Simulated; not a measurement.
# RbHoS2, a composed functional: a self-consistent calculation at fixed positions

Program: an electronic-structure code (development build), plane waves with its own PAW datasets. The cell is a known structure type with other elements put in, at an estimated volume. It was generated, and needn't be a real material.

## Input

Lengths are in Å, energies in eV and positions fractional. Keys for the starting density, mixing and convergence are left out.

```yaml
crystal:
  lattice:
    - [2.071792, 3.588447, 0.0]
    - [-2.071792, 3.588447, 0.0]
    - [-2.071792, 1.196145, 7.562594]
  atoms:
    - { symbol: Rb, position: [0.0, 0.0, 0.0] }
    - { symbol: Ho, position: [0.5, 0.0, 0.5] }
    - { symbol: S, position: [0.23407, 0.53186, 0.70221] }
    - { symbol: S, position: [0.76593, 0.46814, 0.29779] }
kpoints:
  mp_grid: { grid: [5, 5, 3], shift: [0.0, 0.5, 0.0] }
magnetization:
  spin_polarized: false
scf:
  occupations: { method: fermi_dirac, width: 0.0126 }
  lower_state_search: standard
hamiltonian:
  pseudopotentials: { kind: paw }
  xc: { exchange: r2scan, correlation: pbesol }
basis:
  ecutwfc: 500
```

## Result

- Free energy: -16449.0319 eV per cell, -4112.2580 eV per atom (its zero depends on the PAW datasets)
- Energy extrapolated to zero smearing: -16449.0208 eV per cell
- Valence electrons: 42
- k-points at the start of the run: 24
- Spin: not polarised

Electrons near each atom are the smooth valence density's integral over a sphere (radii in Å: Rb 1.40, Ho 1.40, S 1.32). The spheres may overlap, only waves up to 11 Å⁻¹ are summed, and the values aren't ionic charges.

| Atom | Electrons |
|---|---|
| Rb 1 | 7.50 |
| Ho 2 | 18.69 |
| S 3 | 5.37 |
| S 4 | 5.37 |

Long-wave Fourier components of the smooth valence density, as its integral over the cell times exp(-iG·r), in electrons:

| h k l | d, Å | Re | Im |
|---|---|---|---|
| 0 0 1 | 7.563 | -14.6 | 0.00 |
| 0 0 2 | 3.781 | 14.5 | 0.00 |
| 0 1 1 | 3.544 | -9.07 | 0.00 |
| 1 1 0 | 3.544 | -9.08 | 0.00 |
| 1 0 0 | 3.544 | -9.08 | 0.00 |
| 0 1 0 | 3.421 | 13.0 | 0.00 |
| 1 1 1 | 3.421 | 13.0 | 0.00 |
| 1 0 -1 | 3.421 | 13.0 | 0.00 |
| 0 1 2 | 3.033 | 22.9 | 0.00 |
| 1 0 1 | 3.033 | 22.9 | 0.00 |
| 1 1 -1 | 3.033 | 22.9 | 0.00 |
| 0 1 -1 | 2.815 | -6.76 | 0.00 |
| 1 0 -2 | 2.815 | -6.76 | 0.00 |
| 1 1 2 | 2.815 | -6.76 | 0.00 |

This state isn't known to be the ground state.
